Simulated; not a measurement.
# Bi2O4ClEu, PBE: a self-consistent calculation at fixed positions

Program: an electronic-structure code (development build), plane waves with its own PAW datasets. The cell matches entry 1526491 of the Crystallography Open Database, at 1.018 times its volume per atom.

## Input

Lengths are in Å, energies in eV and positions fractional. Keys for the starting density, mixing and convergence are left out.

```yaml
crystal:
  lattice:
    - [3.903965, 0.0, 0.0]
    - [0.0, 3.903965, 0.0]
    - [0.0, 0.0, 8.986323]
  atoms:
    - { symbol: Bi, position: [0.5, 0.5, 0.7172] }
    - { symbol: Bi, position: [0.5, 0.5, 0.2828] }
    - { symbol: O, position: [0.5, 0.0, 0.842] }
    - { symbol: O, position: [0.0, 0.5, 0.842] }
    - { symbol: O, position: [0.5, 0.0, 0.158] }
    - { symbol: O, position: [0.0, 0.5, 0.158] }
    - { symbol: Cl, position: [0.0, 0.0, 0.5] }
    - { symbol: Eu, position: [0.0, 0.0, 0.0] }
kpoints:
  mp_grid: { grid: [5, 5, 2], shift: [0.5, 0.5, 0.0] }
magnetization:
  spin_polarized: false
scf:
  occupations: { method: fermi_dirac }
  lower_state_search: "off"
hamiltonian:
  pseudopotentials: { kind: paw }
  xc: pbe
basis:
  ecutwfc: 420
```

## Result

- Free energy: -36907.6262 eV per cell, -4613.4533 eV per atom (its zero depends on the PAW datasets)
- Energy extrapolated to zero smearing: -36907.2709 eV per cell
- Valence electrons: 78
- k-points at the start of the run: 12
- Spin: not polarised

Electrons near each atom are the smooth valence density's integral over a sphere (radii in Å: Bi 1.40, O 0.95, Cl 1.28, Eu 1.40). The spheres may overlap, only waves up to 11 Å⁻¹ are summed, and the values aren't ionic charges.

| Atom | Electrons |
|---|---|
| Bi 1 | 12.70 |
| Bi 2 | 12.70 |
| O 3 | 5.67 |
| O 4 | 5.67 |
| O 5 | 5.67 |
| O 6 | 5.67 |
| Cl 7 | 6.18 |
| Eu 8 | 14.77 |

Long-wave Fourier components of the smooth valence density, as its integral over the cell times exp(-iG·r), in electrons:

| h k l | d, Å | Re | Im |
|---|---|---|---|
| 0 0 1 | 8.986 | 16.3 | 0.00 |
| 0 0 2 | 4.493 | -10.4 | 0.00 |
| 0 1 0 | 3.904 | -3.08 | 0.00 |
| 1 0 0 | 3.904 | -3.08 | 0.00 |
| 0 1 1 | 3.581 | 10.6 | 0.00 |
| 0 1 -1 | 3.581 | 10.6 | 0.00 |
| 1 0 1 | 3.581 | 10.6 | 0.00 |
| 1 0 -1 | 3.581 | 10.6 | 0.00 |
| 0 0 3 | 2.995 | -2.65 | 0.00 |
| 0 1 2 | 2.947 | 27.0 | 0.00 |
| 0 1 -2 | 2.947 | 27.0 | 0.00 |
| 1 0 2 | 2.947 | 27.0 | 0.00 |
| 1 0 -2 | 2.947 | 27.0 | 0.00 |
| 1 1 0 | 2.760 | 9.19 | 0.00 |

This state isn't known to be the ground state.
